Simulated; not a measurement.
# Cs2Cl6Re, HSE06: a self-consistent calculation at fixed positions

Program: an electronic-structure code (development build), plane waves with its own PAW datasets. The cell is strained, with displaced atoms. It was generated, and needn't be a real material.

## Input

Lengths are in Å, energies in eV and positions fractional. Keys for the starting density, mixing and convergence are left out.

```yaml
crystal:
  lattice:
    - [-0.016315, 5.063683, 5.035157]
    - [5.012332, 0.028536, 4.990305]
    - [5.082927, 5.089426, -0.042059]
  atoms:
    - { symbol: Cs, position: [0.258419, 0.235224, 0.222991] }
    - { symbol: Cs, position: [0.705272, 0.774756, 0.75226] }
    - { symbol: Cl, position: [0.779645, 0.203591, 0.235884] }
    - { symbol: Cl, position: [0.216196, 0.778864, 0.220435] }
    - { symbol: Cl, position: [0.217899, 0.770779, 0.724944] }
    - { symbol: Cl, position: [0.813868, 0.232693, 0.748218] }
    - { symbol: Cl, position: [0.210641, 0.242272, 0.805774] }
    - { symbol: Cl, position: [0.766205, 0.74417, 0.287282] }
    - { symbol: Re, position: [0.990998, 0.995422, 0.982332] }
kpoints:
  mp_grid: { grid: [2, 2, 2], shift: [0, 0, 0] }
magnetization:
  spin_polarized: false
scf:
  occupations: { method: fermi_dirac, width: 0.0141 }
hamiltonian:
  pseudopotentials: { kind: paw }
  xc: hse06
basis:
  ecutwfc: 420
```

## Result

The hybrid ran on the mesh above. Its free energy and density were then corrected to a 3×3×3 mesh, by adding the change that a PBE run showed between the two meshes.

- Free energy: -28711.4022 eV per cell, -3190.1558 eV per atom (its zero depends on the PAW datasets)
- Valence electrons: 75
- k-points at the start of the run: 8
- Spin: not polarised

Electrons near each atom are the smooth valence density's integral over a sphere (radii in Å: Cs 1.40, Cl 1.28, Re 1.40). The spheres may overlap, only waves up to 11 Å⁻¹ are summed, and the values aren't ionic charges.

| Atom | Electrons |
|---|---|
| Cs 1 | 6.71 |
| Cs 2 | 6.70 |
| Cl 3 | 6.31 |
| Cl 4 | 6.30 |
| Cl 5 | 6.25 |
| Cl 6 | 6.44 |
| Cl 7 | 6.29 |
| Cl 8 | 6.25 |
| Re 9 | 13.78 |

Long-wave Fourier components of the smooth valence density, as the integral over the cell of the density times exp(-iG·r), in electrons:

| h k l | d, Å | Re | Im |
|---|---|---|---|
| 0 0 1 | 5.885 | 14.8 | 1.19 |
| 1 0 0 | 5.846 | 18.1 | 0.16 |
| 1 1 1 | 5.820 | 15.6 | 1.78 |
| 0 1 0 | 5.776 | 18.1 | 0.55 |
| 1 0 1 | 5.062 | 11.5 | -1.31 |
| 0 1 1 | 5.055 | 11.0 | -3.17 |
| 1 1 0 | 5.033 | 10.9 | -1.67 |
| 1 0 -1 | 3.598 | 9.12 | -3.92 |
| 1 1 2 | 3.596 | 8.34 | -2.56 |
| 2 1 1 | 3.570 | 9.61 | 8.18 |
| 0 1 -1 | 3.568 | 9.35 | -3.80 |
| 1 -1 0 | 3.558 | 9.77 | 2.65 |
| 1 2 1 | 3.536 | 8.82 | 1.23 |
| 0 1 2 | 3.071 | 6.08 | 1.04 |

This state isn't known to be the ground state.
